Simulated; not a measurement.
# COH4, r2SCAN: a self-consistent calculation at fixed positions

Program: an electronic-structure code (development build), plane waves with its own PAW datasets. The system is an isolated atom, molecule or cluster in a periodic box.

## Input

Lengths are in Å, energies in eV and positions fractional. Keys for the starting density, mixing and convergence are left out.

```yaml
crystal:
  lattice:
    - [12.104051, 0.0, 0.0]
    - [0.0, 12.432237, 0.0]
    - [0.0, 0.0, 13.189678]
  atoms:
    - { symbol: C, position: [0.473301269, 0.491174999, 0.473491809] }
    - { symbol: O, position: [0.448206189, 0.579908878, 0.533384669] }
    - { symbol: H, position: [0.56851866, 0.475966237, 0.47943047] }
    - { symbol: H, position: [0.437512727, 0.420091122, 0.493835468] }
    - { symbol: H, position: [0.460360038, 0.509721448, 0.395966631] }
    - { symbol: H, position: [0.43148134, 0.541344798, 0.604033369] }
kpoints:
  mp_grid: { grid: [1, 1, 1], shift: [0.0, 0.0, 0.0] }
magnetization:
  spin_polarized: false
scf:
  occupations: { method: fermi_dirac, width: 0.0632 }
  lower_state_search: "off"
hamiltonian:
  pseudopotentials: { kind: paw }
  xc: r2scan
basis:
  ecutwfc: 500
```

## Result

- Free energy: -883.3228 eV per cell, -147.2205 eV per atom (its zero depends on the PAW datasets)
- Energy extrapolated to zero smearing: -883.3228 eV per cell
- Valence electrons: 14
- k-points at the start of the run: 1
- Spin: not polarised

Electrons near each atom are the smooth valence density's integral over a sphere (radii in Å: C 1.06, O 0.95, H 0.66). The spheres may overlap, only waves up to 11 Å⁻¹ are summed, and the values aren't ionic charges.

| Atom | Electrons |
|---|---|
| C 1 | 4.88 |
| O 2 | 5.92 |
| H 3 | 0.81 |
| H 4 | 0.99 |
| H 5 | 0.93 |
| H 6 | 0.84 |

Long-wave Fourier components of the smooth valence density, as its integral over the cell times exp(-iG·r), in electrons:

| h k l | d, Å | Re | Im |
|---|---|---|---|
| 0 0 1 | 13.190 | -13.2 | 0.37 |
| 0 1 0 | 12.432 | -12.7 | 2.46 |
| 1 0 0 | 12.104 | -13.0 | -3.11 |
| 0 1 1 | 9.047 | 11.1 | -2.50 |
| 0 1 -1 | 9.047 | 12.7 | -2.11 |
| 1 0 1 | 8.918 | 12.6 | 2.60 |
| 1 0 -1 | 8.918 | 11.8 | 3.21 |
| 1 1 0 | 8.673 | 12.7 | 0.47 |
| 1 -1 0 | 8.673 | 10.9 | 5.01 |
| 1 1 1 | 7.246 | -11.5 | -0.04 |
| 1 1 -1 | 7.246 | -12.3 | -0.81 |
| 1 -1 1 | 7.246 | -11.3 | -4.77 |
| 1 -1 -1 | 7.246 | -9.17 | -4.59 |
| 0 0 2 | 6.595 | 10.9 | -0.76 |

This state isn't known to be the ground state.
